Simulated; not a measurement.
# Fe4Cr4W4, r2SCAN: a self-consistent calculation at fixed positions

Program: an electronic-structure code (development build), plane waves with its own PAW datasets. The cell is a known structure type with other elements put in, at an estimated volume. It was generated, and needn't be a real material.

## Input

Lengths are in Å, energies in eV and positions fractional. Keys for the starting density, mixing and convergence are left out.

```yaml
crystal:
  lattice:
    - [5.829914, 0.0, 0.0]
    - [0.0, 3.567112, 0.0]
    - [0.0, 0.0, 6.654478]
  atoms:
    - { symbol: Fe, position: [0.1448, 0.25, 0.5613] }
    - { symbol: Fe, position: [0.3552, 0.75, 0.0613] }
    - { symbol: Fe, position: [0.6448, 0.25, 0.9387] }
    - { symbol: Fe, position: [0.8552, 0.75, 0.4387] }
    - { symbol: Cr, position: [0.0272, 0.25, 0.1715] }
    - { symbol: Cr, position: [0.4728, 0.75, 0.6715] }
    - { symbol: Cr, position: [0.5272, 0.25, 0.3285] }
    - { symbol: Cr, position: [0.9728, 0.75, 0.8285] }
    - { symbol: W, position: [0.7667, 0.25, 0.6237] }
    - { symbol: W, position: [0.7333, 0.75, 0.1237] }
    - { symbol: W, position: [0.2667, 0.25, 0.8763] }
    - { symbol: W, position: [0.2333, 0.75, 0.3763] }
kpoints:
  mp_grid: { grid: [3, 5, 3], shift: [0.0, 0.5, 0.0] }
magnetization:
  spin_polarized: false
scf:
  occupations: { method: fermi_dirac }
  lower_state_search: "off"
hamiltonian:
  pseudopotentials: { kind: paw }
  xc: r2scan
basis:
  ecutwfc: 500
```

## Result

- Free energy: -73049.2815 eV per cell, -6087.4401 eV per atom (its zero depends on the PAW datasets)
- Energy extrapolated to zero smearing: -73049.1479 eV per cell
- Valence electrons: 176
- k-points at the start of the run: 12
- Spin: not polarised

Electrons near each atom are the smooth valence density's integral over a sphere (radii in Å: Fe 1.40, Cr 1.40, W 1.40). The spheres may overlap, only waves up to 11 Å⁻¹ are summed, and the values aren't ionic charges.

| Atom | Electrons |
|---|---|
| Fe 1 | 17.33 |
| Fe 2 | 17.33 |
| Fe 3 | 17.33 |
| Fe 4 | 17.33 |
| Cr 5 | 14.09 |
| Cr 6 | 14.09 |
| Cr 7 | 14.09 |
| Cr 8 | 14.09 |
| W 9 | 13.51 |
| W 10 | 13.51 |
| W 11 | 13.51 |
| W 12 | 13.51 |

Long-wave Fourier components of the smooth valence density, as its integral over the cell times exp(-iG·r), in electrons:

| h k l | d, Å | Re | Im |
|---|---|---|---|
| 1 0 1 | 4.385 | -12.5 | 0.00 |
| 1 0 -1 | 4.385 | -12.5 | 0.00 |
| 0 0 2 | 3.327 | 13.4 | 0.00 |
| 0 1 1 | 3.144 | 5.42 | 0.00 |
| 0 1 -1 | 3.144 | -5.42 | 0.00 |
| 2 0 0 | 2.915 | -4.38 | 0.00 |
| 1 0 2 | 2.890 | -1.89 | 0.00 |
| 1 0 -2 | 2.890 | 1.89 | 0.00 |
| 1 1 1 | 2.767 | 10.2 | 0.00 |
| 1 1 -1 | 2.767 | 10.2 | 0.00 |
| 1 -1 1 | 2.767 | -10.2 | 0.00 |
| 1 -1 -1 | 2.767 | -10.2 | 0.00 |
| 2 0 1 | 2.670 | 1.64 | 0.00 |
| 2 0 -1 | 2.670 | -1.64 | 0.00 |

This state isn't known to be the ground state.
